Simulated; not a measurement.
# Sb3TiCu, r2SCAN: a self-consistent calculation at fixed positions

Program: an electronic-structure code (development build), plane waves with its own PAW datasets. The cell is a crystal's, with a point defect. It was generated, and needn't be a real material.

## Input

Lengths are in Å, energies in eV and positions fractional. Keys for the starting density, mixing and convergence are left out.

```yaml
crystal:
  lattice:
    - [3.98454, -0.016446, 0.0022]
    - [-0.016446, 3.947749, 0.019795]
    - [0.004846, 0.043609, 8.682083]
  atoms:
    - { symbol: Sb, position: [0.999964, 0.493637, 0.381267] }
    - { symbol: Sb, position: [0.505519, 0.990502, 0.613255] }
    - { symbol: Ti, position: [0.030939, 0.498127, 0.732681] }
    - { symbol: Sb, position: [0.461495, 0.487943, 0.99176] }
    - { symbol: Cu, position: [0.017841, 0.037144, 0.009447] }
kpoints:
  mp_grid: { grid: [5, 5, 2], shift: [0.0, 0.0, 0.0] }
magnetization:
  spin_polarized: false
scf:
  occupations: { method: fermi_dirac, width: 0.0103 }
  lower_state_search: "off"
hamiltonian:
  pseudopotentials: { kind: paw }
  xc: r2scan
basis:
  ecutwfc: 500
```

## Result

- Free energy: -28631.9435 eV per cell, -5726.3887 eV per atom (its zero depends on the PAW datasets)
- Energy extrapolated to zero smearing: -28631.9421 eV per cell
- Valence electrons: 76
- k-points at the start of the run: 26
- Spin: not polarised

Electrons near each atom are the smooth valence density's integral over a sphere (radii in Å: Sb 1.40, Ti 1.40, Cu 1.40). The spheres may overlap, only waves up to 11 Å⁻¹ are summed, and the values aren't ionic charges.

| Atom | Electrons |
|---|---|
| Sb 1 | 12.84 |
| Sb 2 | 13.03 |
| Ti 3 | 10.59 |
| Sb 4 | 13.09 |
| Cu 5 | 18.30 |

Long-wave Fourier components of the smooth valence density, as its integral over the cell times exp(-iG·r), in electrons:

| h k l | d, Å | Re | Im |
|---|---|---|---|
| 0 0 1 | 8.682 | 10.2 | 10.3 |
| 0 0 2 | 4.341 | 21.3 | -2.72 |
| 1 0 0 | 3.984 | 14.0 | -5.77 |
| 0 1 0 | 3.947 | -3.71 | -4.45 |
| 1 0 1 | 3.623 | 6.43 | -11.2 |
| 1 0 -1 | 3.620 | 3.59 | 2.58 |
| 0 1 1 | 3.607 | 4.96 | -0.69 |
| 0 1 -1 | 3.580 | 6.45 | -8.40 |
| 1 0 2 | 2.937 | -1.37 | 10.9 |
| 0 1 2 | 2.935 | 13.3 | -22.0 |
| 1 0 -2 | 2.934 | -1.47 | -15.4 |
| 0 1 -2 | 2.906 | 12.2 | 14.1 |
| 0 0 3 | 2.894 | 34.7 | -7.06 |
| 1 -1 0 | 2.816 | -1.13 | 5.65 |

This state isn't known to be the ground state.
